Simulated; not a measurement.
# Rb2InBr6, LDA: a self-consistent calculation at fixed positions

Program: an electronic-structure code (development build), plane waves with its own PAW datasets. The cell is disordered. It was generated, and needn't be a real material.

## Input

Lengths are in Å, energies in eV and positions fractional. Keys for the starting density, mixing and convergence are left out.

```yaml
crystal:
  lattice:
    - [6.901259, 0.54988, 0.429853]
    - [-0.256626, 6.784992, -1.358603]
    - [0.242101, -0.735273, 6.343626]
  atoms:
    - { symbol: Rb, position: [0.545167, 0.611746, 0.900863] }
    - { symbol: Rb, position: [0.375098, 0.992168, 0.532232] }
    - { symbol: In, position: [0.071502, 0.600238, 0.249331] }
    - { symbol: Br, position: [0.585605, 0.320416, 0.274756] }
    - { symbol: Br, position: [0.241479, 0.171259, 0.098464] }
    - { symbol: Br, position: [0.860575, 0.088098, 0.457542] }
    - { symbol: Br, position: [0.894435, 0.258663, 0.938749] }
    - { symbol: Br, position: [0.11382, 0.457383, 0.683519] }
    - { symbol: Br, position: [0.937685, 0.838016, 0.717616] }
kpoints:
  mp_grid: { grid: [3, 3, 3], shift: [0.0, 0.0, 0.0] }
magnetization:
  spin_polarized: false
scf:
  occupations: { method: tetrahedron }
  lower_state_search: "off"
hamiltonian:
  pseudopotentials: { kind: paw }
  xc: lda
basis:
  ecutwfc: 420
```

## Result

- Free energy: -27965.9630 eV per cell, -3107.3292 eV per atom (its zero depends on the PAW datasets)
- Valence electrons: 73
- k-points at the start of the run: 14
- Spin: not polarised

Electrons near each atom are the smooth valence density's integral over a sphere (radii in Å: Rb 1.40, In 1.40, Br 1.40). The spheres may overlap, only waves up to 11 Å⁻¹ are summed, and the values aren't ionic charges.

| Atom | Electrons |
|---|---|
| Rb 1 | 7.43 |
| Rb 2 | 7.44 |
| In 3 | 11.30 |
| Br 4 | 5.96 |
| Br 5 | 6.01 |
| Br 6 | 5.99 |
| Br 7 | 6.04 |
| Br 8 | 6.02 |
| Br 9 | 6.01 |

Long-wave Fourier components of the smooth valence density, as its integral over the cell times exp(-iG·r), in electrons:

| h k l | d, Å | Re | Im |
|---|---|---|---|
| 1 0 0 | 6.896 | 11.7 | -4.49 |
| 0 1 0 | 6.574 | -5.02 | -4.29 |
| 0 0 1 | 6.045 | -1.12 | -3.06 |
| 0 1 -1 | 5.364 | -5.71 | -6.74 |
| 1 1 0 | 4.907 | -1.73 | 3.98 |
| 1 0 1 | 4.800 | -5.43 | 0.42 |
| 1 -1 0 | 4.623 | -6.04 | -0.78 |
| 1 0 -1 | 4.328 | 2.34 | 2.54 |
| 1 -1 1 | 4.327 | -0.04 | 12.4 |
| 1 1 -1 | 4.147 | -6.38 | -9.18 |
| 0 1 1 | 3.885 | -13.3 | 2.24 |
| 1 1 1 | 3.543 | 10.4 | -5.87 |
| 2 0 0 | 3.448 | 10.5 | -2.04 |
| 0 2 -1 | 3.363 | -0.84 | -6.63 |

This state isn't known to be the ground state.
